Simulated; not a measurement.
# Ru4Cd2S8, PBE: a self-consistent calculation at fixed positions

Program: an electronic-structure code (development build), plane waves with its own PAW datasets. The cell is disordered. It was generated, and needn't be a real material.

## Input

Lengths are in Å, energies in eV and positions fractional. Keys for the starting density, mixing and convergence are left out.

```yaml
crystal:
  lattice:
    - [6.517004, -0.359389, -0.13702]
    - [-0.931189, 6.937051, 0.814253]
    - [-0.866523, -0.806128, 6.299244]
  atoms:
    - { symbol: Ru, position: [0.507364, 0.213364, 0.25946] }
    - { symbol: Ru, position: [0.886846, 0.712003, 0.312198] }
    - { symbol: Ru, position: [0.765021, 0.293668, 0.704831] }
    - { symbol: Ru, position: [0.320761, 0.044679, 0.6475] }
    - { symbol: Cd, position: [0.222704, 0.50773, 0.183737] }
    - { symbol: Cd, position: [0.95917, 0.152281, 0.342633] }
    - { symbol: S, position: [0.296116, 0.878893, 0.038916] }
    - { symbol: S, position: [0.674379, 0.987967, 0.986411] }
    - { symbol: S, position: [0.081949, 0.136988, 0.947224] }
    - { symbol: S, position: [0.142606, 0.50855, 0.597812] }
    - { symbol: S, position: [0.819763, 0.915058, 0.66019] }
    - { symbol: S, position: [0.436698, 0.418833, 0.864792] }
    - { symbol: S, position: [0.968973, 0.656979, 0.86491] }
    - { symbol: S, position: [0.539936, 0.570562, 0.529678] }
kpoints:
  mp_grid: { grid: [3, 3, 3], shift: [0.5, 0.0, 0.0] }
magnetization:
  spin_polarized: false
scf:
  occupations: { method: fermi_dirac }
  lower_state_search: "off"
hamiltonian:
  pseudopotentials: { kind: paw }
  xc: pbe
basis:
  ecutwfc: 420
```

## Result

- Free energy: -47226.3368 eV per cell, -3373.3098 eV per atom (its zero depends on the PAW datasets)
- Energy extrapolated to zero smearing: -47226.0298 eV per cell
- Valence electrons: 152
- k-points at the start of the run: 14
- Spin: not polarised

Electrons near each atom are the smooth valence density's integral over a sphere (radii in Å: Ru 1.40, Cd 1.40, S 1.32). The spheres may overlap, only waves up to 11 Å⁻¹ are summed, and the values aren't ionic charges.

| Atom | Electrons |
|---|---|
| Ru 1 | 14.59 |
| Ru 2 | 14.56 |
| Ru 3 | 14.65 |
| Ru 4 | 14.56 |
| Cd 5 | 18.68 |
| Cd 6 | 18.66 |
| S 7 | 5.14 |
| S 8 | 5.08 |
| S 9 | 5.13 |
| S 10 | 5.10 |
| S 11 | 5.11 |
| S 12 | 5.08 |
| S 13 | 5.13 |
| S 14 | 5.08 |

Long-wave Fourier components of the smooth valence density, as its integral over the cell times exp(-iG·r), in electrons:

| h k l | d, Å | Re | Im |
|---|---|---|---|
| 0 1 0 | 6.919 | 1.59 | -25.1 |
| 1 0 0 | 6.339 | 13.6 | -3.88 |
| 0 0 1 | 6.337 | -11.9 | -17.7 |
| 1 -1 0 | 5.189 | -4.09 | -1.80 |
| 1 0 -1 | 4.861 | 1.47 | -0.21 |
| 0 1 -1 | 4.723 | -7.90 | -2.07 |
| 0 1 1 | 4.625 | -5.10 | 16.8 |
| 1 1 0 | 4.287 | 1.91 | 17.7 |
| 1 -1 -1 | 4.244 | -19.9 | 17.5 |
| 1 0 1 | 4.179 | -13.4 | -22.7 |
| 1 -1 1 | 3.820 | 9.93 | -3.93 |
| 1 1 -1 | 3.756 | -28.3 | 7.51 |
| 0 2 0 | 3.459 | 0.06 | -24.9 |
| 1 1 1 | 3.376 | 22.0 | 16.9 |

This state isn't known to be the ground state.
